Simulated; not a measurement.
# LaCuGa3, r2SCAN +U: a self-consistent calculation at fixed positions

Program: an electronic-structure code (development build), plane waves with its own PAW datasets. The cell is a slab in vacuum. It was generated, and needn't be a real material.

## Input

Lengths are in Å, energies in eV and positions fractional. Keys for the starting density, mixing and convergence are left out.

```yaml
crystal:
  lattice:
    - [4.258802, 0.0, 0.0]
    - [2.148964, -5.555559, 0.0]
    - [0.0, 0.0, 19.80965772]
  atoms:
    - { symbol: La, position: [0.269545, 0.48226, 0.57091636] }
    - { symbol: Cu, position: [0.576118, 0.839026, 0.49526316], spin: 1.0 }
    - { symbol: Ga, position: [0.965751, 0.054655, 0.5231155] }
    - { symbol: Ga, position: [0.42062, 0.195818, 0.42908364] }
    - { symbol: Ga, position: [0.796617, 0.420193, 0.44993181] }
kpoints:
  mp_grid: { grid: [5, 3, 1], shift: [0.5, 0.5, 0.0] }
magnetization:
  spin_polarized: true
scf:
  occupations: { method: fermi_dirac, width: 0.0249 }
hamiltonian:
  pseudopotentials: { kind: paw }
  xc: r2scan
  hubbard:
    projectors: all-electron-ortho-atomic
    sites: [{ species: Cu, l: d, u: 5.09, j: 0.7 }]
efield:
  axis: 3
  dipole_correction: true
basis:
  ecutwfc: 500
```

## Result

- Free energy: -24264.8735 eV per cell, -4852.9747 eV per atom (its zero depends on the PAW datasets)
- Energy extrapolated to zero smearing: -24264.8709 eV per cell
- Valence electrons: 69
- k-points at the start of the run: 8
- Spin: collinear
- Total spin moment of the cell: about 1.3 μB

Electrons near each atom are the smooth valence density's integral over a sphere (radii in Å: La 1.40, Cu 1.40, Ga 1.40). The spheres may overlap, only waves up to 11 Å⁻¹ are summed, and the values aren't ionic charges. The spin moments are the program's own, from other spheres that don't overlap.

| Atom | Electrons | Spin moment, μB |
|---|---|---|
| La 1 | 8.14 | 0.28 |
| Cu 2 | 18.63 | 0.02 |
| Ga 3 | 12.07 | 0.01 |
| Ga 4 | 12.02 | 0.11 |
| Ga 5 | 12.15 | 0.00 |

Eigenvalues of the Hubbard occupation matrices (spin up; spin down):

- Cu 2 3d: 0.97 0.97 0.98 0.99 0.99; 0.97 0.98 0.98 0.99 0.99

Long-wave Fourier components of the smooth valence density, as its integral over the cell times exp(-iG·r), in electrons:

| h k l | d, Å | Re | Im |
|---|---|---|---|
| 0 0 1 | 19.810 | -65.1 | -3.70 |
| 0 0 2 | 9.905 | 54.6 | 6.99 |
| 0 0 3 | 6.603 | -40.5 | -9.31 |
| 0 1 0 | 5.556 | 6.33 | -6.19 |
| 0 1 1 | 5.349 | -12.0 | 4.33 |
| 0 1 -1 | 5.349 | -2.15 | 4.99 |
| 0 0 4 | 4.952 | 26.1 | 10.1 |
| 0 1 2 | 4.845 | 17.6 | -0.56 |
| 0 1 -2 | 4.845 | 0.34 | -0.44 |
| 0 1 3 | 4.251 | -21.8 | -3.65 |
| 0 1 -3 | 4.251 | -1.10 | -6.76 |
| 1 1 0 | 3.981 | -9.06 | -7.09 |
| 1 0 0 | 3.972 | -11.0 | 8.98 |
| 0 0 5 | 3.962 | -13.9 | -9.19 |

This state isn't known to be the ground state.
